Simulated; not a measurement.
# As6Al4K6, a composed functional: a self-consistent calculation at fixed positions

Program: an electronic-structure code (development build), plane waves with its own PAW datasets. The cell is a slab in vacuum. It was generated, and needn't be a real material.

## Input

Lengths are in Å, energies in eV and positions fractional. Keys for the starting density, mixing and convergence are left out.

```yaml
crystal:
  lattice:
    - [10.699509, 0.0, 0.0]
    - [-2.631278, -7.178489, 0.0]
    - [0.0, 0.0, 22.1496559]
  atoms:
    - { symbol: As, position: [0.528874, 0.154021, 0.59907302] }
    - { symbol: As, position: [0.475018, 0.824414, 0.46896255] }
    - { symbol: As, position: [0.15729, 0.724204, 0.60574736] }
    - { symbol: As, position: [0.799699, 0.221439, 0.46829809] }
    - { symbol: As, position: [0.759348, 0.781916, 0.6075354] }
    - { symbol: As, position: [0.238951, 0.155224, 0.47278304] }
    - { symbol: Al, position: [0.632769, 0.049993, 0.53047839] }
    - { symbol: Al, position: [0.349661, 0.963769, 0.38375314] }
    - { symbol: Al, position: [0.347141, 0.98474, 0.5317105] }
    - { symbol: Al, position: [0.650661, 0.018517, 0.4107222] }
    - { symbol: K, position: [0.427821, 0.540177, 0.61624686] }
    - { symbol: K, position: [0.578794, 0.411036, 0.46829184] }
    - { symbol: K, position: [0.867686, 0.47586, 0.60404754] }
    - { symbol: K, position: [0.179457, 0.521152, 0.46205398] }
    - { symbol: K, position: [0.074842, 0.135846, 0.59613485] }
    - { symbol: K, position: [0.907141, 0.859388, 0.47412681] }
kpoints:
  mp_grid: { grid: [2, 3, 1], shift: [0.0, 0.5, 0.0] }
magnetization:
  spin_polarized: false
scf:
  occupations: { method: gaussian, width: 0.0183 }
  lower_state_search: "off"
hamiltonian:
  pseudopotentials: { kind: paw }
  xc: { exchange: r2scan, correlation: pbesol }
efield:
  axis: 3
  dipole_correction: true
basis:
  ecutwfc: 500
```

## Result

- Free energy: -40666.6650 eV per cell, -2541.6666 eV per atom (its zero depends on the PAW datasets)
- Energy extrapolated to zero smearing: -40666.6649 eV per cell
- Valence electrons: 156
- k-points at the start of the run: 4
- Spin: not polarised

Electrons near each atom are the smooth valence density's integral over a sphere (radii in Å: As 1.40, Al 1.40, K 1.40). The spheres may overlap, only waves up to 11 Å⁻¹ are summed, and the values aren't ionic charges.

| Atom | Electrons |
|---|---|
| As 1 | 14.23 |
| As 2 | 14.37 |
| As 3 | 13.81 |
| As 4 | 14.34 |
| As 5 | 13.78 |
| As 6 | 14.07 |
| Al 7 | 2.54 |
| Al 8 | 1.65 |
| Al 9 | 2.09 |
| Al 10 | 2.24 |
| K 11 | 7.80 |
| K 12 | 7.85 |
| K 13 | 7.87 |
| K 14 | 7.84 |
| K 15 | 7.83 |
| K 16 | 7.83 |

Long-wave Fourier components of the smooth valence density, as its integral over the cell times exp(-iG·r), in electrons:

| h k l | d, Å | Re | Im |
|---|---|---|---|
| 0 0 1 | 22.150 | -137 | 27.6 |
| 0 0 2 | 11.075 | 87.7 | -37.9 |
| 1 0 0 | 10.046 | -11.8 | 1.53 |
| 1 0 1 | 9.149 | 7.44 | 1.12 |
| 1 0 -1 | 9.149 | 13.7 | -3.16 |
| 1 0 2 | 7.441 | -2.97 | -4.04 |
| 1 0 -2 | 7.441 | -12.2 | 3.27 |
| 0 0 3 | 7.383 | -31.7 | 23.1 |
| 0 1 0 | 7.178 | 14.6 | 0.83 |
| 1 -1 0 | 7.112 | -9.56 | -2.83 |
| 0 1 1 | 6.829 | -23.7 | -2.01 |
| 0 1 -1 | 6.829 | -4.68 | 6.40 |
| 1 -1 1 | 6.772 | 16.7 | 2.56 |
| 1 -1 -1 | 6.772 | 0.18 | -0.59 |

This state isn't known to be the ground state.
